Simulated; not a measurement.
# Cu2Cl2O2, PBE with spin-orbit coupling: a self-consistent calculation at fixed positions

Program: an electronic-structure code (development build), plane waves with its own PAW datasets. The cell is a known structure type with other elements put in, at an estimated volume. It was generated, and needn't be a real material.

## Input

Lengths are in Å, energies in eV and positions fractional. Keys for the starting density, mixing and convergence are left out.

```yaml
crystal:
  lattice:
    - [3.85946322, 0.0, 0.0]
    - [0.0, 8.08343083, 0.0]
    - [0.0, 0.0, 3.37141489]
  atoms:
    - { symbol: Cu, position: [0.25, 0.11568, 0.75], spin: 1, spin_axis: [1.0, 0.0, 0.0] }
    - { symbol: Cu, position: [0.75, 0.88432, 0.25], spin: 1, spin_axis: [1.0, 0.0, 0.0] }
    - { symbol: Cl, position: [0.25, 0.33003, 0.25] }
    - { symbol: Cl, position: [0.75, 0.66997, 0.75] }
    - { symbol: O, position: [0.25, 0.95168, 0.25] }
    - { symbol: O, position: [0.75, 0.04832, 0.75] }
kpoints:
  mp_grid: { grid: [5, 3, 5], shift: [0.0, 0.5, 0.0] }
magnetization:
  noncollinear: true
  spin_orbit: true
scf:
  occupations: { method: fermi_dirac }
hamiltonian:
  pseudopotentials: { kind: paw_fr }
  xc: pbe
basis:
  ecutwfc: 420
```

## Result

The moments were held by a constraint that the input above leaves out: spin_locking {"lock_directions": true}.

- Free energy: -16541.8439 eV per cell, -2756.9740 eV per atom (its zero depends on the PAW datasets)
- Energy extrapolated to zero smearing: -16541.7535 eV per cell
- Valence electrons: 64
- k-points at the start of the run: 18
- Spin: spinor wavefunctions, with every site's spin moment under 0.01 μB

Electrons near each atom are the smooth valence density's integral over a sphere (radii in Å: Cu 1.40, Cl 1.28, O 0.95). The spheres may overlap, only waves up to 11 Å⁻¹ are summed, and the values aren't ionic charges.

| Atom | Electrons |
|---|---|
| Cu 1 | 18.63 |
| Cu 2 | 18.63 |
| Cl 3 | 6.10 |
| Cl 4 | 6.10 |
| O 5 | 5.50 |
| O 6 | 5.50 |

Long-wave Fourier components of the smooth valence density, as its integral over the cell times exp(-iG·r), in electrons:

| h k l | d, Å | Re | Im |
|---|---|---|---|
| 0 1 0 | 8.083 | 31.8 | 0.00 |
| 0 2 0 | 4.042 | 6.89 | 0.00 |
| 1 1 0 | 3.483 | -24.6 | 0.00 |
| 1 -1 0 | 3.483 | 24.6 | 0.00 |
| 0 1 1 | 3.112 | 15.6 | 0.00 |
| 0 1 -1 | 3.112 | -15.6 | 0.00 |
| 1 2 0 | 2.791 | -17.8 | 0.00 |
| 1 -2 0 | 2.791 | 17.8 | 0.00 |
| 0 3 0 | 2.695 | -4.82 | 0.00 |
| 0 2 1 | 2.589 | 35.7 | 0.00 |
| 0 2 -1 | 2.589 | -35.7 | 0.00 |
| 1 0 1 | 2.539 | 13.6 | 0.00 |
| 1 0 -1 | 2.539 | -13.6 | 0.00 |
| 1 1 1 | 2.422 | 14.5 | 0.00 |
